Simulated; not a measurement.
# Pb3Li8, r2SCAN: a self-consistent calculation at fixed positions

Program: an electronic-structure code (development build), plane waves with its own PAW datasets. The cell is a slab in vacuum. It was generated, and needn't be a real material.

## Input

Lengths are in Å, energies in eV and positions fractional. Keys for the starting density, mixing and convergence are left out.

```yaml
crystal:
  lattice:
    - [4.743963, 0.0, 0.0]
    - [-0.061229, -10.951672, 0.0]
    - [0.0, 0.0, 20.65667199]
  atoms:
    - { symbol: Pb, position: [0.132622, 0.975009, 0.45111762] }
    - { symbol: Li, position: [0.121176, 0.742308, 0.55460358] }
    - { symbol: Li, position: [0.614176, 0.119881, 0.53278567] }
    - { symbol: Li, position: [0.113739, 0.005741, 0.58851068] }
    - { symbol: Li, position: [0.605788, 0.858529, 0.50641758] }
    - { symbol: Li, position: [0.104726, 0.235004, 0.47878425] }
    - { symbol: Li, position: [0.103529, 0.723489, 0.41148933] }
    - { symbol: Pb, position: [0.621614, 0.346878, 0.42899225] }
    - { symbol: Pb, position: [0.624188, 0.617545, 0.4629879] }
    - { symbol: Li, position: [0.08617, 0.488389, 0.5171133] }
    - { symbol: Li, position: [0.62596, 0.384388, 0.57199316] }
kpoints:
  mp_grid: { grid: [4, 2, 1], shift: [0.0, 0.0, 0.0] }
magnetization:
  spin_polarized: false
scf:
  occupations: { method: fermi_dirac }
  lower_state_search: "off"
hamiltonian:
  pseudopotentials: { kind: paw }
  xc: r2scan
efield:
  axis: 3
  dipole_correction: true
basis:
  ecutwfc: 500
```

## Result

- Free energy: -37402.2887 eV per cell, -3400.2081 eV per atom (its zero depends on the PAW datasets)
- Energy extrapolated to zero smearing: -37402.1746 eV per cell
- Valence electrons: 66
- k-points at the start of the run: 6
- Spin: not polarised

Electrons near each atom are the smooth valence density's integral over a sphere (radii in Å: Pb 1.40, Li 1.40). The spheres may overlap, only waves up to 11 Å⁻¹ are summed, and the values aren't ionic charges.

| Atom | Electrons |
|---|---|
| Pb 1 | 12.03 |
| Li 2 | 2.41 |
| Li 3 | 2.47 |
| Li 4 | 2.43 |
| Li 5 | 2.61 |
| Li 6 | 2.60 |
| Li 7 | 2.49 |
| Pb 8 | 12.00 |
| Pb 9 | 12.10 |
| Li 10 | 2.53 |
| Li 11 | 2.39 |

Long-wave Fourier components of the smooth valence density, as its integral over the cell times exp(-iG·r), in electrons:

| h k l | d, Å | Re | Im |
|---|---|---|---|
| 0 0 1 | 20.657 | -61.2 | -10.5 |
| 0 1 0 | 10.952 | -2.85 | 0.97 |
| 0 0 2 | 10.328 | 48.3 | 18.7 |
| 0 1 1 | 9.676 | 1.84 | 1.02 |
| 0 1 -1 | 9.676 | 3.34 | -3.84 |
| 0 1 2 | 7.514 | -0.75 | -1.48 |
| 0 1 -2 | 7.514 | -3.02 | 6.50 |
| 0 0 3 | 6.886 | -31.1 | -23.2 |
| 0 1 3 | 5.829 | 0.00 | 0.42 |
| 0 1 -3 | 5.829 | 1.88 | -8.02 |
| 0 2 0 | 5.476 | 5.63 | 3.80 |
| 0 2 1 | 5.293 | -3.39 | -2.49 |
| 0 2 -1 | 5.293 | -7.60 | -3.21 |
| 0 0 4 | 5.164 | 13.8 | 23.6 |

This state isn't known to be the ground state.
